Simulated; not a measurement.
# Lu6N6, PBE: a self-consistent calculation at fixed positions

Program: an electronic-structure code (development build), plane waves with its own PAW datasets. The cell is a slab in vacuum. It was generated, and needn't be a real material.

## Input

Lengths are in Å, energies in eV and positions fractional. Keys for the starting density, mixing and convergence are left out.

```yaml
crystal:
  lattice:
    - [3.486723, 0.0, 0.0]
    - [1.764104, -2.932811, 0.0]
    - [0.0, 0.0, 32.44241049]
  atoms:
    - { symbol: Lu, position: [0.238783, 0.265879, 0.30234323] }
    - { symbol: Lu, position: [0.712582, 0.510854, 0.38747275] }
    - { symbol: Lu, position: [0.966375, 0.930142, 0.4762686] }
    - { symbol: Lu, position: [0.337082, 0.253763, 0.5629382] }
    - { symbol: Lu, position: [0.670225, 0.595313, 0.64488686] }
    - { symbol: Lu, position: [0.142138, 0.876692, 0.73799727] }
    - { symbol: "N", position: [0.600201, 0.57397, 0.26200273] }
    - { symbol: "N", position: [0.913092, 0.945441, 0.3454672] }
    - { symbol: "N", position: [0.295738, 0.226979, 0.4330763] }
    - { symbol: "N", position: [0.672872, 0.597632, 0.51985648] }
    - { symbol: "N", position: [0.086269, 0.93014, 0.59933276] }
    - { symbol: "N", position: [0.375389, 0.266721, 0.68755322] }
kpoints:
  mp_grid: { grid: [6, 6, 1], shift: [0.0, 0.0, 0.0] }
magnetization:
  spin_polarized: false
scf:
  occupations: { method: fermi_dirac }
  lower_state_search: "off"
hamiltonian:
  pseudopotentials: { kind: paw }
  xc: pbe
efield:
  axis: 3
  dipole_correction: true
basis:
  ecutwfc: 420
```

## Result

- Free energy: -90711.9292 eV per cell, -7559.3274 eV per atom (its zero depends on the PAW datasets)
- Energy extrapolated to zero smearing: -90711.8059 eV per cell
- Valence electrons: 180
- k-points at the start of the run: 20
- Spin: not polarised

Electrons near each atom are the smooth valence density's integral over a sphere (radii in Å: Lu 1.40, N 1.02). The spheres may overlap, only waves up to 11 Å⁻¹ are summed, and the values aren't ionic charges.

| Atom | Electrons |
|---|---|
| Lu 1 | 23.00 |
| Lu 2 | 23.09 |
| Lu 3 | 22.99 |
| Lu 4 | 23.20 |
| Lu 5 | 23.02 |
| Lu 6 | 22.78 |
| N 7 | 4.47 |
| N 8 | 4.85 |
| N 9 | 4.80 |
| N 10 | 4.82 |
| N 11 | 4.92 |
| N 12 | 4.75 |

Long-wave Fourier components of the smooth valence density, as its integral over the cell times exp(-iG·r), in electrons:

| h k l | d, Å | Re | Im |
|---|---|---|---|
| 0 0 1 | 32.442 | -110 | 7.65 |
| 0 0 2 | 16.221 | -5.70 | 1.10 |
| 0 0 3 | 10.814 | 35.1 | -5.58 |
| 0 0 4 | 8.111 | 5.40 | -7.69 |
| 0 0 5 | 6.489 | -17.4 | 11.8 |
| 0 0 6 | 5.407 | -8.89 | 7.56 |
| 0 0 7 | 4.635 | 12.3 | -16.2 |
| 0 0 8 | 4.055 | 12.1 | -6.37 |
| 0 0 9 | 3.605 | -14.3 | 17.9 |
| 0 0 10 | 3.244 | -11.0 | 20.4 |
| 1 1 0 | 3.006 | 1.29 | -16.9 |
| 1 1 1 | 2.994 | 3.78 | 25.9 |
| 1 1 -1 | 2.994 | 2.60 | -14.9 |
| 1 0 0 | 2.988 | 5.69 | -10.4 |

This state isn't known to be the ground state.
